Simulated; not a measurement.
# Bi2Sb8, a composed functional: a self-consistent calculation at fixed positions

Program: an electronic-structure code (development build), plane waves with its own PAW datasets. The cell is a known structure type with other elements put in, then strained and with its atoms displaced. It was generated, and needn't be a real material.

## Input

Lengths are in Å, energies in eV and positions fractional. Keys for the starting density, mixing and convergence are left out.

```yaml
crystal:
  lattice:
    - [-0.030322, 5.683086, -0.13104]
    - [2.697943, -2.988221, 5.531825]
    - [8.064744, 2.928573, -5.608156]
  atoms:
    - { symbol: Bi, position: [0.26375, 0.749476, 0.752877] }
    - { symbol: Bi, position: [0.743322, 0.232046, 0.247622] }
    - { symbol: Sb, position: [0.861927, 0.42787, 0.686228] }
    - { symbol: Sb, position: [0.141731, 0.075289, 0.803678] }
    - { symbol: Sb, position: [0.138905, 0.561772, 0.312086] }
    - { symbol: Sb, position: [0.847313, 0.92658, 0.189937] }
    - { symbol: Sb, position: [0.372103, 0.672603, 0.947667] }
    - { symbol: Sb, position: [0.621799, 0.807144, 0.556202] }
    - { symbol: Sb, position: [0.632842, 0.322615, 0.053084] }
    - { symbol: Sb, position: [0.374354, 0.186223, 0.44408] }
kpoints:
  mp_grid: { grid: [3, 2, 1], shift: [0, 0, 0] }
magnetization:
  spin_polarized: false
scf:
  occupations: { method: fermi_dirac, width: 0.0588 }
hamiltonian:
  pseudopotentials: { kind: paw }
  xc: { preset: r2scan0, exx: 0.149 }
basis:
  ecutwfc: 500
```

## Result

The hybrid ran on the mesh above. Its free energy and density were then corrected to a 4×3×2 mesh, by adding the change that an r2SCAN run showed between the two meshes.

- Free energy: -76794.2204 eV per cell, -7679.4220 eV per atom (its zero depends on the PAW datasets)
- Valence electrons: 150
- k-points at the start of the run: 4
- Spin: not polarised

Electrons near each atom are the smooth valence density's integral over a sphere (radii in Å: Bi 1.40, Sb 1.40). The spheres may overlap, only waves up to 11 Å⁻¹ are summed, and the values aren't ionic charges.

| Atom | Electrons |
|---|---|
| Bi 1 | 13.61 |
| Bi 2 | 13.70 |
| Sb 3 | 13.07 |
| Sb 4 | 13.02 |
| Sb 5 | 13.07 |
| Sb 6 | 13.22 |
| Sb 7 | 13.04 |
| Sb 8 | 13.14 |
| Sb 9 | 13.00 |
| Sb 10 | 13.11 |

Long-wave Fourier components of the smooth valence density, as its integral over the cell times exp(-iG·r), in electrons:

| h k l | d, Å | Re | Im |
|---|---|---|---|
| 0 0 1 | 9.695 | -0.35 | 0.09 |
| 0 1 0 | 6.021 | -1.27 | -0.77 |
| 0 1 -1 | 5.481 | 16.3 | 1.42 |
| 1 -1 1 | 5.142 | 3.42 | 1.22 |
| 1 -1 0 | 4.958 | -21.7 | 3.64 |
| 1 0 0 | 4.947 | -4.97 | 0.55 |
| 0 0 2 | 4.848 | -20.3 | -0.96 |
| 1 0 1 | 4.826 | 22.9 | 0.93 |
| 0 1 1 | 4.814 | -20.6 | -0.92 |
| 1 -1 2 | 4.217 | 20.4 | -2.16 |
| 1 0 -1 | 4.080 | -21.5 | 0.70 |
| 0 1 -2 | 4.073 | -4.04 | 1.32 |
| 1 -1 -1 | 3.928 | -4.77 | 0.08 |
| 1 0 2 | 3.884 | 1.55 | 0.08 |

This state isn't known to be the ground state.
